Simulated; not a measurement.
# Au12Ga12Mg12, a composed functional: a self-consistent calculation at fixed positions

Program: an electronic-structure code (development build), plane waves with its own PAW datasets. The cell is strained, with displaced atoms. It was generated, and needn't be a real material.

## Input

Lengths are in Å, energies in eV and positions fractional. Keys for the starting density, mixing and convergence are left out.

```yaml
crystal:
  lattice:
    - [7.498413, 0.134603, 0.099777]
    - [-3.678323, 6.273456, -3.514751]
    - [-3.495577, 6.095723, 10.008543]
  atoms:
    - { symbol: Au, position: [0.00105, 0.995984, 0.997506] }
    - { symbol: Au, position: [0.005094, 0.764252, 0.248849] }
    - { symbol: Au, position: [0.994209, 0.492433, 0.499296] }
    - { symbol: Au, position: [0.002629, 0.250775, 0.75569] }
    - { symbol: Au, position: [0.330673, 0.877157, 0.789087] }
    - { symbol: Au, position: [0.330981, 0.622879, 0.040185] }
    - { symbol: Au, position: [0.33582, 0.373407, 0.294564] }
    - { symbol: Au, position: [0.334303, 0.117378, 0.545942] }
    - { symbol: Au, position: [0.670978, 0.880313, 0.461144] }
    - { symbol: Au, position: [0.665274, 0.617212, 0.709733] }
    - { symbol: Au, position: [0.669628, 0.380425, 0.957743] }
    - { symbol: Au, position: [0.656249, 0.12553, 0.203409] }
    - { symbol: Ga, position: [0.279716, 0.875162, 0.127715] }
    - { symbol: Ga, position: [0.283991, 0.626211, 0.374361] }
    - { symbol: Ga, position: [0.274696, 0.372658, 0.625048] }
    - { symbol: Ga, position: [0.280393, 0.128552, 0.875692] }
    - { symbol: Ga, position: [0.711943, 0.909667, 0.79812] }
    - { symbol: Ga, position: [0.716073, 0.657784, 0.055539] }
    - { symbol: Ga, position: [0.722542, 0.413597, 0.305446] }
    - { symbol: Ga, position: [0.716766, 0.167874, 0.557935] }
    - { symbol: Ga, position: [0.001516, 0.837236, 0.445387] }
    - { symbol: Ga, position: [0.996939, 0.592595, 0.69092] }
    - { symbol: Ga, position: [0.001548, 0.335576, 0.942869] }
    - { symbol: Ga, position: [0.996622, 0.091454, 0.196025] }
    - { symbol: Mg, position: [0.610863, 0.003992, 0.000738] }
    - { symbol: Mg, position: [0.60726, 0.74528, 0.249052] }
    - { symbol: Mg, position: [0.61065, 0.502551, 0.500731] }
    - { symbol: Mg, position: [0.609612, 0.248316, 0.747121] }
    - { symbol: Mg, position: [0.385122, 0.790118, 0.596366] }
    - { symbol: Mg, position: [0.389756, 0.5378, 0.849499] }
    - { symbol: Mg, position: [0.390612, 0.292763, 0.100745] }
    - { symbol: Mg, position: [0.388387, 0.039737, 0.347657] }
    - { symbol: Mg, position: [0.001974, 0.967755, 0.655736] }
    - { symbol: Mg, position: [0.002281, 0.717278, 0.908437] }
    - { symbol: Mg, position: [0.004589, 0.459282, 0.154369] }
    - { symbol: Mg, position: [0.99652, 0.205333, 0.406524] }
kpoints:
  mp_grid: { grid: [3, 3, 2], shift: [0.0, 0.5, 0.0] }
magnetization:
  spin_polarized: false
scf:
  occupations: { method: fermi_dirac }
  lower_state_search: "off"
hamiltonian:
  pseudopotentials: { kind: paw }
  xc: { exchange: { b88: 0.19, slater: 0.81 }, correlation: lyp }
basis:
  ecutwfc: 420
```

## Result

- Free energy: -221172.8604 eV per cell, -6143.6906 eV per atom (its zero depends on the PAW datasets)
- Energy extrapolated to zero smearing: -221172.6689 eV per cell
- Valence electrons: 504
- k-points at the start of the run: 10
- Spin: not polarised

Electrons near each atom are the smooth valence density's integral over a sphere (radii in Å: Au 1.40, Ga 1.40, Mg 1.40). The spheres may overlap, only waves up to 11 Å⁻¹ are summed, and the values aren't ionic charges.

| Atom | Electrons |
|---|---|
| Au 1 | 18.00 |
| Au 2 | 18.02 |
| Au 3 | 18.03 |
| Au 4 | 18.04 |
| Au 5 | 17.98 |
| Au 6 | 17.98 |
| Au 7 | 17.99 |
| Au 8 | 18.00 |
| Au 9 | 17.97 |
| Au 10 | 17.99 |
| Au 11 | 17.98 |
| Au 12 | 18.00 |
| Ga 13 | 12.12 |
| Ga 14 | 12.06 |
| Ga 15 | 12.08 |
| Ga 16 | 12.10 |
| Ga 17 | 12.07 |
| Ga 18 | 12.09 |
| Ga 19 | 12.08 |
| Ga 20 | 12.11 |
| Ga 21 | 12.10 |
| Ga 22 | 12.08 |
| Ga 23 | 12.12 |
| Ga 24 | 12.08 |
| Mg 25 | 9.01 |
| Mg 26 | 8.99 |
| Mg 27 | 9.02 |
| Mg 28 | 9.04 |
| Mg 29 | 9.01 |
| Mg 30 | 9.01 |
| Mg 31 | 9.02 |
| Mg 32 | 9.02 |
| Mg 33 | 9.02 |
| Mg 34 | 9.03 |
| Mg 35 | 8.98 |
| Mg 36 | 9.00 |

Long-wave Fourier components of the smooth valence density, as its integral over the cell times exp(-iG·r), in electrons:

| h k l | d, Å | Re | Im |
|---|---|---|---|
| 0 0 1 | 11.774 | -0.10 | 1.43 |
| 0 1 0 | 7.216 | 1.34 | -1.81 |
| 1 0 0 | 6.545 | 9.01 | -1.28 |
| 1 -1 0 | 6.382 | 0.44 | -3.17 |
| 1 0 -1 | 6.343 | 0.84 | -1.70 |
| 1 -1 -1 | 6.335 | 11.4 | -1.52 |
| 0 1 1 | 6.292 | 8.69 | 0.22 |
| 0 1 -1 | 6.022 | -2.50 | 0.38 |
| 0 0 2 | 5.887 | -0.25 | -1.92 |
| 1 0 1 | 5.252 | -0.62 | -0.21 |
| 1 -1 1 | 5.088 | 1.43 | 0.10 |
| 1 -1 -2 | 5.019 | 0.51 | -2.65 |
| 1 0 -2 | 4.951 | 1.12 | -0.62 |
| 0 1 2 | 4.675 | -1.38 | -1.05 |

This state isn't known to be the ground state.
